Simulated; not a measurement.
# CH3Cl, PBE: a self-consistent calculation at fixed positions

Program: an electronic-structure code (development build), plane waves with its own PAW datasets. The system is an isolated atom, molecule or cluster in a periodic box.

## Input

Lengths are in Å, energies in eV and positions fractional. Keys for the starting density, mixing and convergence are left out.

```yaml
crystal:
  lattice:
    - [10.33818, 0.0, 0.0]
    - [0.0, 9.78251, 0.0]
    - [0.0, 0.0, 9.657946]
  atoms:
    - { symbol: C, position: [0.458835813, 0.504671475, 0.48194591] }
    - { symbol: H, position: [0.413125574, 0.466722805, 0.579346426] }
    - { symbol: Cl, position: [0.607024674, 0.584702723, 0.523427304] }
    - { symbol: H, position: [0.480159193, 0.415297277, 0.420653574] }
    - { symbol: H, position: [0.392975326, 0.573463299, 0.430117998] }
kpoints:
  mp_grid: { grid: [1, 1, 1], shift: [0.0, 0.0, 0.0] }
magnetization:
  spin_polarized: true
scf:
  occupations: { method: methfessel_paxton, width: 0.0358 }
hamiltonian:
  pseudopotentials: { kind: paw }
  xc: pbe
total_charge: 1
basis:
  ecutwfc: 420
```

## Result

- Free energy: -1370.5096 eV per cell, -274.1019 eV per atom (its zero depends on the PAW datasets)
- Energy extrapolated to zero smearing: -1370.5096 eV per cell
- Valence electrons: 13
- k-points at the start of the run: 1
- Spin: collinear
- Total spin moment of the cell: about 1.0 μB

Electrons near each atom are the smooth valence density's integral over a sphere (radii in Å: C 1.06, H 0.66, Cl 1.28). The spheres may overlap, only waves up to 11 Å⁻¹ are summed, and the values aren't ionic charges. The spin moments are the program's own, from other spheres that don't overlap.

| Atom | Electrons | Spin moment, μB |
|---|---|---|
| C 1 | 4.45 | 0.02 |
| H 2 | 0.77 | 0.06 |
| Cl 3 | 6.01 | 0.36 |
| H 4 | 0.85 | 0.03 |
| H 5 | 0.86 | 0.00 |

Long-wave Fourier components of the smooth valence density, as its integral over the cell times exp(-iG·r), in electrons:

| h k l | d, Å | Re | Im |
|---|---|---|---|
| 1 0 0 | 10.338 | -10.7 | 1.83 |
| 0 1 0 | 9.783 | -11.3 | 2.99 |
| 0 0 1 | 9.658 | -12.0 | 0.11 |
| 1 1 0 | 7.106 | 7.62 | -3.41 |
| 1 -1 0 | 7.106 | 10.9 | 0.91 |
| 1 0 1 | 7.057 | 9.11 | -1.68 |
| 1 0 -1 | 7.057 | 10.5 | -1.81 |
| 0 1 1 | 6.873 | 10.0 | -2.85 |
| 0 1 -1 | 6.873 | 10.7 | -2.76 |
| 1 1 1 | 5.723 | -6.13 | 2.81 |
| 1 1 -1 | 5.723 | -7.88 | 3.66 |
| 1 -1 1 | 5.723 | -9.81 | -0.59 |
| 1 -1 -1 | 5.723 | -10.4 | -1.07 |
| 2 0 0 | 5.169 | 5.37 | -1.85 |

This state isn't known to be the ground state.
